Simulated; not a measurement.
# NiSe, LDA with spin-orbit coupling: a self-consistent calculation at fixed positions

Program: an electronic-structure code (development build), plane waves with its own PAW datasets. The cell is a known structure type with other elements put in, at an estimated volume. It was generated, and needn't be a real material.

## Input

Lengths are in Å, energies in eV and positions fractional. Keys for the starting density, mixing and convergence are left out.

```yaml
crystal:
  lattice:
    - [3.15841568, 0.0, 0.0]
    - [0.0, 3.15841568, 0.0]
    - [0.0, 0.0, 3.15841568]
  atoms:
    - { symbol: Ni, position: [0.5, 0.5, 0.5], spin: 2, spin_axis: [0.0, 0.0, 1.0] }
    - { symbol: Se, position: [0.0, 0.0, 0.0] }
kpoints:
  mp_grid: { grid: [6, 6, 6], shift: [0.0, 0.0, 0.0] }
magnetization:
  noncollinear: true
  spin_orbit: true
scf:
  occupations: { method: fermi_dirac }
hamiltonian:
  pseudopotentials: { kind: paw_fr }
  xc: lda
basis:
  ecutwfc: 420
```

## Result

- Free energy: -11156.6903 eV per cell, -5578.3451 eV per atom (its zero depends on the PAW datasets)
- Energy extrapolated to zero smearing: -11156.6739 eV per cell
- Valence electrons: 34
- k-points at the start of the run: 40
- Spin: spinor wavefunctions, with every site's spin moment under 0.01 μB

Electrons near each atom are the smooth valence density's integral over a sphere (radii in Å: Ni 1.38, Se 1.40). The spheres may overlap, only waves up to 11 Å⁻¹ are summed, and the values aren't ionic charges.

| Atom | Electrons |
|---|---|
| Ni 1 | 17.41 |
| Se 2 | 14.95 |

Long-wave Fourier components of the smooth valence density, as the integral over the cell of the density times exp(-iG·r), in electrons:

| h k l | d, Å | Re | Im |
|---|---|---|---|
| 0 0 1 | 3.158 | -2.75 | 0.00 |
| 0 1 0 | 3.158 | -2.75 | 0.00 |
| 1 0 0 | 3.158 | -2.75 | 0.00 |
| 0 1 1 | 2.233 | 20.1 | 0.00 |
| 0 1 -1 | 2.233 | 20.1 | 0.00 |
| 1 0 1 | 2.233 | 20.1 | 0.00 |
| 1 0 -1 | 2.233 | 20.1 | 0.00 |
| 1 1 0 | 2.233 | 20.1 | 0.00 |
| 1 -1 0 | 2.233 | 20.1 | 0.00 |
| 1 1 1 | 1.823 | -2.61 | 0.00 |
| 1 1 -1 | 1.823 | -2.61 | 0.00 |
| 1 -1 1 | 1.823 | -2.61 | 0.00 |
| 1 -1 -1 | 1.823 | -2.61 | 0.00 |
| 0 0 2 | 1.579 | 14.4 | 0.00 |

This state isn't known to be the ground state.
